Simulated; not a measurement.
# Bi4Ca2C4O16, r2SCAN: a self-consistent calculation at fixed positions

Program: an electronic-structure code (development build), plane waves with its own PAW datasets. The cell is disordered. It was generated, and needn't be a real material.

## Input

Lengths are in Å, energies in eV and positions fractional. Keys for the starting density, mixing and convergence are left out.

```yaml
crystal:
  lattice:
    - [7.250364, -0.69848, 0.436646]
    - [-1.06081, 6.954893, -0.306421]
    - [0.25241, -1.075109, 6.978037]
  atoms:
    - { symbol: Bi, position: [0.232947, 0.94276, 0.525123] }
    - { symbol: Bi, position: [0.199213, 0.495153, 0.981437] }
    - { symbol: Bi, position: [0.940446, 0.691413, 0.802837] }
    - { symbol: Bi, position: [0.91053, 0.734526, 0.251059] }
    - { symbol: Ca, position: [0.599847, 0.283885, 0.702088] }
    - { symbol: Ca, position: [0.522104, 0.090341, 0.130912] }
    - { symbol: C, position: [0.873109, 0.993311, 0.051388] }
    - { symbol: C, position: [0.895963, 0.355427, 0.186128] }
    - { symbol: C, position: [0.353301, 0.408969, 0.265955] }
    - { symbol: C, position: [0.151778, 0.570869, 0.365735] }
    - { symbol: O, position: [0.280948, 0.845441, 0.871576] }
    - { symbol: O, position: [0.986373, 0.323391, 0.669572] }
    - { symbol: O, position: [0.57175, 0.868149, 0.695126] }
    - { symbol: O, position: [0.706796, 0.670686, 0.563026] }
    - { symbol: O, position: [0.130528, 0.157243, 0.120063] }
    - { symbol: O, position: [0.674743, 0.432902, 0.366994] }
    - { symbol: O, position: [0.56561, 0.487639, 0.070086] }
    - { symbol: O, position: [0.626906, 0.933777, 0.425236] }
    - { symbol: O, position: [0.377136, 0.737795, 0.24424] }
    - { symbol: O, position: [0.815646, 0.170835, 0.377811] }
    - { symbol: O, position: [0.372038, 0.655534, 0.560687] }
    - { symbol: O, position: [0.904173, 0.450121, 0.48579] }
    - { symbol: O, position: [0.562152, 0.64678, 0.346921] }
    - { symbol: O, position: [0.238219, 0.148082, 0.857506] }
    - { symbol: O, position: [0.923804, 0.046547, 0.544541] }
    - { symbol: O, position: [0.80144, 0.040805, 0.801077] }
kpoints:
  mp_grid: { grid: [3, 3, 3], shift: [0.0, 0.5, 0.0] }
magnetization:
  spin_polarized: false
scf:
  occupations: { method: fermi_dirac }
  lower_state_search: "off"
hamiltonian:
  pseudopotentials: { kind: paw }
  xc: r2scan
basis:
  ecutwfc: 500
```

## Result

- Free energy: -63319.2527 eV per cell, -2435.3559 eV per atom (its zero depends on the PAW datasets)
- Energy extrapolated to zero smearing: -63319.0058 eV per cell
- Valence electrons: 192
- k-points at the start of the run: 14
- Spin: not polarised

Electrons near each atom are the smooth valence density's integral over a sphere (radii in Å: Bi 1.40, Ca 1.40, C 1.06, O 0.95). The spheres may overlap, only waves up to 11 Å⁻¹ are summed, and the values aren't ionic charges.

| Atom | Electrons |
|---|---|
| Bi 1 | 12.61 |
| Bi 2 | 12.57 |
| Bi 3 | 12.69 |
| Bi 4 | 12.63 |
| Ca 5 | 8.26 |
| Ca 6 | 8.27 |
| C 7 | 3.13 |
| C 8 | 3.13 |
| C 9 | 3.08 |
| C 10 | 3.26 |
| O 11 | 5.41 |
| O 12 | 5.34 |
| O 13 | 5.24 |
| O 14 | 5.38 |
| O 15 | 5.34 |
| O 16 | 5.41 |
| O 17 | 5.42 |
| O 18 | 5.36 |
| O 19 | 5.49 |
| O 20 | 5.32 |
| O 21 | 5.33 |
| O 22 | 5.41 |
| O 23 | 5.30 |
| O 24 | 5.41 |
| O 25 | 5.32 |
| O 26 | 5.33 |

Long-wave Fourier components of the smooth valence density, as its integral over the cell times exp(-iG·r), in electrons:

| h k l | d, Å | Re | Im |
|---|---|---|---|
| 1 0 0 | 7.057 | 9.25 | 6.45 |
| 0 0 1 | 6.910 | -14.0 | -3.48 |
| 0 1 0 | 6.715 | -2.10 | 16.9 |
| 1 -1 0 | 5.547 | -7.18 | -1.43 |
| 0 1 -1 | 5.312 | -9.38 | -21.2 |
| 1 0 1 | 5.101 | 7.94 | -11.2 |
| 1 -1 1 | 4.813 | 9.86 | -5.30 |
| 1 0 -1 | 4.788 | -0.72 | -27.1 |
| 0 1 1 | 4.437 | -3.98 | 0.35 |
| 1 1 0 | 4.385 | 1.58 | -2.02 |
| 1 -1 -1 | 3.961 | 3.58 | 4.94 |
| 1 1 -1 | 3.839 | -10.1 | 28.1 |
| 1 1 1 | 3.580 | -11.8 | 19.4 |
| 2 0 0 | 3.529 | -3.57 | 4.05 |

This state isn't known to be the ground state.
